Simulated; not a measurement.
# CuO6TeBa2, r2SCAN: a self-consistent calculation at fixed positions

Program: an electronic-structure code (development build), plane waves with its own PAW datasets. The cell matches entry 1521262 of the Crystallography Open Database, at 1.002 times its volume per atom.

## Input

Lengths are in Å, energies in eV and positions fractional. Keys for the starting density, mixing and convergence are left out.

```yaml
crystal:
  lattice:
    - [0.0, 5.594032, 0.0]
    - [5.594032, 0.0, 0.0]
    - [2.797016, 2.797016, -4.324185]
  atoms:
    - { symbol: Cu, position: [0.0, 0.0, 0.0] }
    - { symbol: O, position: [0.244, 0.263, 0.0] }
    - { symbol: O, position: [0.263, 0.756, 0.0] }
    - { symbol: O, position: [0.756, 0.737, 0.0] }
    - { symbol: O, position: [0.737, 0.244, 0.0] }
    - { symbol: Te, position: [0.5, 0.5, 0.0] }
    - { symbol: O, position: [0.281, 0.281, 0.438] }
    - { symbol: O, position: [0.719, 0.719, 0.562] }
    - { symbol: Ba, position: [0.75, 0.25, 0.5] }
    - { symbol: Ba, position: [0.25, 0.75, 0.5] }
kpoints:
  mp_grid: { grid: [4, 4, 4], shift: [0.0, 0.0, 0.5] }
magnetization:
  spin_polarized: false
scf:
  occupations: { method: fermi_dirac }
  lower_state_search: "off"
hamiltonian:
  pseudopotentials: { kind: paw }
  xc: r2scan
basis:
  ecutwfc: 500
```

## Result

- Free energy: -28970.6030 eV per cell, -2897.0603 eV per atom (its zero depends on the PAW datasets)
- Energy extrapolated to zero smearing: -28970.5587 eV per cell
- Valence electrons: 91
- k-points at the start of the run: 12
- Spin: not polarised

Electrons near each atom are the smooth valence density's integral over a sphere (radii in Å: Cu 1.40, O 0.95, Te 1.40, Ba 1.40). The spheres may overlap, only waves up to 11 Å⁻¹ are summed, and the values aren't ionic charges.

| Atom | Electrons |
|---|---|
| Cu 1 | 18.67 |
| O 2 | 5.76 |
| O 3 | 5.76 |
| O 4 | 5.76 |
| O 5 | 5.76 |
| Te 6 | 15.29 |
| O 7 | 5.78 |
| O 8 | 5.78 |
| Ba 9 | 7.39 |
| Ba 10 | 7.39 |

Long-wave Fourier components of the smooth valence density, as its integral over the cell times exp(-iG·r), in electrons:

| h k l | d, Å | Re | Im |
|---|---|---|---|
| 0 1 0 | 4.697 | 1.96 | 0.00 |
| 0 1 1 | 4.697 | 1.96 | 0.00 |
| 1 0 0 | 4.697 | 1.96 | 0.00 |
| 1 0 1 | 4.697 | 1.96 | 0.00 |
| 0 0 1 | 4.324 | 28.0 | 0.00 |
| 1 1 1 | 3.956 | 26.9 | 0.00 |
| 1 -1 0 | 3.956 | 26.9 | 0.00 |
| 1 1 0 | 2.919 | 21.3 | 0.00 |
| 1 1 2 | 2.919 | 21.3 | 0.00 |
| 1 -1 1 | 2.919 | 21.3 | 0.00 |
| 1 -1 -1 | 2.919 | 21.3 | 0.00 |
| 0 2 1 | 2.797 | 20.1 | 0.00 |
| 2 0 1 | 2.797 | 20.1 | 0.00 |
| 0 1 2 | 2.562 | 9.57 | 0.00 |

This state isn't known to be the ground state.
